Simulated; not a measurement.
# Rb2Li2Cr2O8, a composed functional +U: a self-consistent calculation at fixed positions

Program: an electronic-structure code (development build), plane waves with its own PAW datasets. The cell matches entry 2100902 of the Crystallography Open Database, at 1.026 times its volume per atom.

## Input

Lengths are in Å, energies in eV and positions fractional. Keys for the starting density, mixing and convergence are left out.

```yaml
crystal:
  lattice:
    - [5.44843821, 0.0, 0.0]
    - [-2.72421911, 4.7184901, 0.0]
    - [0.0, 0.0, 9.25370145]
  atoms:
    - { symbol: Rb, position: [0.0, 0.0, 0.0] }
    - { symbol: Rb, position: [0.0, 0.0, 0.5] }
    - { symbol: Li, position: [0.3333, 0.6667, 0.182] }
    - { symbol: Li, position: [0.6667, 0.3333, 0.682] }
    - { symbol: Cr, position: [0.3333, 0.6667, 0.7951] }
    - { symbol: Cr, position: [0.6667, 0.3333, 0.2951] }
    - { symbol: O, position: [0.3333, 0.6667, 0.9731] }
    - { symbol: O, position: [0.6667, 0.3333, 0.4731] }
    - { symbol: O, position: [0.3864, 0.349, 0.2387] }
    - { symbol: O, position: [0.651, 0.0374, 0.2387] }
    - { symbol: O, position: [0.9626, 0.6136, 0.2387] }
    - { symbol: O, position: [0.349, 0.3864, 0.7387] }
    - { symbol: O, position: [0.0374, 0.651, 0.7387] }
    - { symbol: O, position: [0.6136, 0.9626, 0.7387] }
kpoints:
  mp_grid: { grid: [4, 4, 2], shift: [0.0, 0.0, 0.0] }
magnetization:
  spin_polarized: false
scf:
  occupations: { method: fermi_dirac }
hamiltonian:
  pseudopotentials: { kind: paw }
  xc:
    exchange: { pbe: { weight: 1.0, kappa: 0.57, mu: 0.1625 } }
    correlation: { pbe: 1.0 }
  hubbard:
    projectors: all-electron-ortho-atomic
    sites: [{ species: Cr, l: d, u_eff: 5.88 }]
basis:
  ecutwfc: 420
```

## Result

- Free energy: -18072.3593 eV per cell, -1290.8828 eV per atom (its zero depends on the PAW datasets)
- Energy extrapolated to zero smearing: -18072.3593 eV per cell
- Valence electrons: 100
- k-points at the start of the run: 14
- Spin: not polarised

Electrons near each atom are the smooth valence density's integral over a sphere (radii in Å: Rb 1.40, Li 1.40, Cr 1.40, O 0.95). The spheres may overlap, only waves up to 11 Å⁻¹ are summed, and the values aren't ionic charges.

| Atom | Electrons |
|---|---|
| Rb 1 | 7.44 |
| Rb 2 | 7.44 |
| Li 3 | 3.55 |
| Li 4 | 3.55 |
| Cr 5 | 16.74 |
| Cr 6 | 16.74 |
| O 7 | 5.69 |
| O 8 | 5.69 |
| O 9 | 5.68 |
| O 10 | 5.68 |
| O 11 | 5.68 |
| O 12 | 5.68 |
| O 13 | 5.68 |
| O 14 | 5.68 |

Eigenvalues of the Hubbard occupation matrices (for one spin):

- Cr 5 3d: 0.43 0.43 0.44 0.45 0.45
- Cr 6 3d: 0.43 0.43 0.44 0.45 0.45

Long-wave Fourier components of the smooth valence density, as its integral over the cell times exp(-iG·r), in electrons:

| h k l | d, Å | Re | Im |
|---|---|---|---|
| 1 0 0 | 4.718 | -10.4 | 0.00 |
| 0 1 0 | 4.718 | -10.4 | 0.00 |
| 1 -1 0 | 4.718 | -10.4 | 0.00 |
| 0 0 2 | 4.627 | -31.5 | 7.65 |
| 1 0 1 | 4.204 | 20.3 | -15.6 |
| 1 0 -1 | 4.204 | -20.3 | -15.5 |
| 0 1 1 | 4.204 | -20.3 | 15.6 |
| 0 1 -1 | 4.204 | 20.3 | 15.5 |
| 1 -1 1 | 4.204 | -20.3 | 15.5 |
| 1 -1 -1 | 4.204 | 20.3 | 15.5 |
| 0 1 2 | 3.304 | 17.7 | -4.79 |
| 0 1 -2 | 3.304 | 17.7 | 4.79 |
| 1 0 2 | 3.304 | 17.7 | -4.79 |
| 1 0 -2 | 3.304 | 17.7 | 4.79 |

This state isn't known to be the ground state.
